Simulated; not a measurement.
# Al3P3Ti3, a composed functional: a self-consistent calculation at fixed positions

Program: an electronic-structure code (development build), plane waves with its own PAW datasets. The cell is a known structure type with other elements put in, then strained and with its atoms displaced. It was generated, and needn't be a real material.

## Input

Lengths are in Å, energies in eV and positions fractional. Keys for the starting density, mixing and convergence are left out.

```yaml
crystal:
  lattice:
    - [6.375565, 0.084038, 0.053133]
    - [-3.115003, 5.930567, -0.01911]
    - [0.027311, 0.004426, 3.197368]
  atoms:
    - { symbol: Al, position: [0.231342, 0.024206, 0.890535] }
    - { symbol: Al, position: [0.734544, 0.754271, 0.996596] }
    - { symbol: Al, position: [0.035435, 0.272129, 0.025543] }
    - { symbol: P, position: [0.33048, 0.639295, 0.940134] }
    - { symbol: P, position: [0.64872, 0.356269, 0.997006] }
    - { symbol: Ti, position: [0.618491, 0.991991, 0.479229] }
    - { symbol: Ti, position: [0.425656, 0.405913, 0.513987] }
    - { symbol: Ti, position: [0.991065, 0.553061, 0.507536] }
    - { symbol: P, position: [0.999361, 0.961789, 0.484065] }
kpoints:
  mp_grid: { grid: [3, 3, 6], shift: [0.5, 0.5, 0.5] }
magnetization:
  spin_polarized: false
scf:
  occupations: { method: gaussian, width: 0.15 }
hamiltonian:
  pseudopotentials: { kind: paw }
  xc:
    exchange: { pbe: { weight: 1.0, kappa: 0.984, mu: 0.2318 } }
    correlation: { pbe: 1.0 }
basis:
  ecutwfc: 420
```

## Result

- Free energy: -11413.8427 eV per cell, -1268.2047 eV per atom (its zero depends on the PAW datasets)
- Energy extrapolated to zero smearing: -11413.8115 eV per cell
- Valence electrons: 60
- k-points at the start of the run: 27
- Spin: not polarised

Electrons near each atom are the smooth valence density's integral over a sphere (radii in Å: Al 1.40, P 1.39, Ti 1.40). The spheres may overlap, only waves up to 11 Å⁻¹ are summed, and the values aren't ionic charges.

| Atom | Electrons |
|---|---|
| Al 1 | 3.09 |
| Al 2 | 2.89 |
| Al 3 | 2.65 |
| P 4 | 5.05 |
| P 5 | 5.12 |
| Ti 6 | 11.03 |
| Ti 7 | 11.64 |
| Ti 8 | 11.22 |
| P 9 | 5.53 |

Long-wave Fourier components of the smooth valence density, as its integral over the cell times exp(-iG·r), in electrons:

| h k l | d, Å | Re | Im |
|---|---|---|---|
| 0 1 0 | 5.971 | -7.47 | -1.34 |
| 1 0 0 | 5.683 | -4.83 | 2.23 |
| 1 -1 0 | 5.564 | -2.52 | 1.47 |
| 1 1 0 | 3.415 | -4.40 | 13.7 |
| 1 -2 0 | 3.338 | 0.53 | 14.1 |
| 0 0 1 | 3.197 | -19.3 | 1.07 |
| 2 -1 0 | 3.187 | -8.69 | -12.6 |
| 0 2 0 | 2.986 | 16.3 | 3.93 |
| 2 0 0 | 2.841 | 11.6 | -1.19 |
| 0 1 1 | 2.821 | 2.17 | -1.24 |
| 0 1 -1 | 2.816 | 2.42 | 2.71 |
| 1 0 1 | 2.806 | 3.14 | -1.95 |
| 1 -1 1 | 2.788 | 3.02 | -0.30 |
| 2 -2 0 | 2.782 | 10.0 | -4.87 |

This state isn't known to be the ground state.
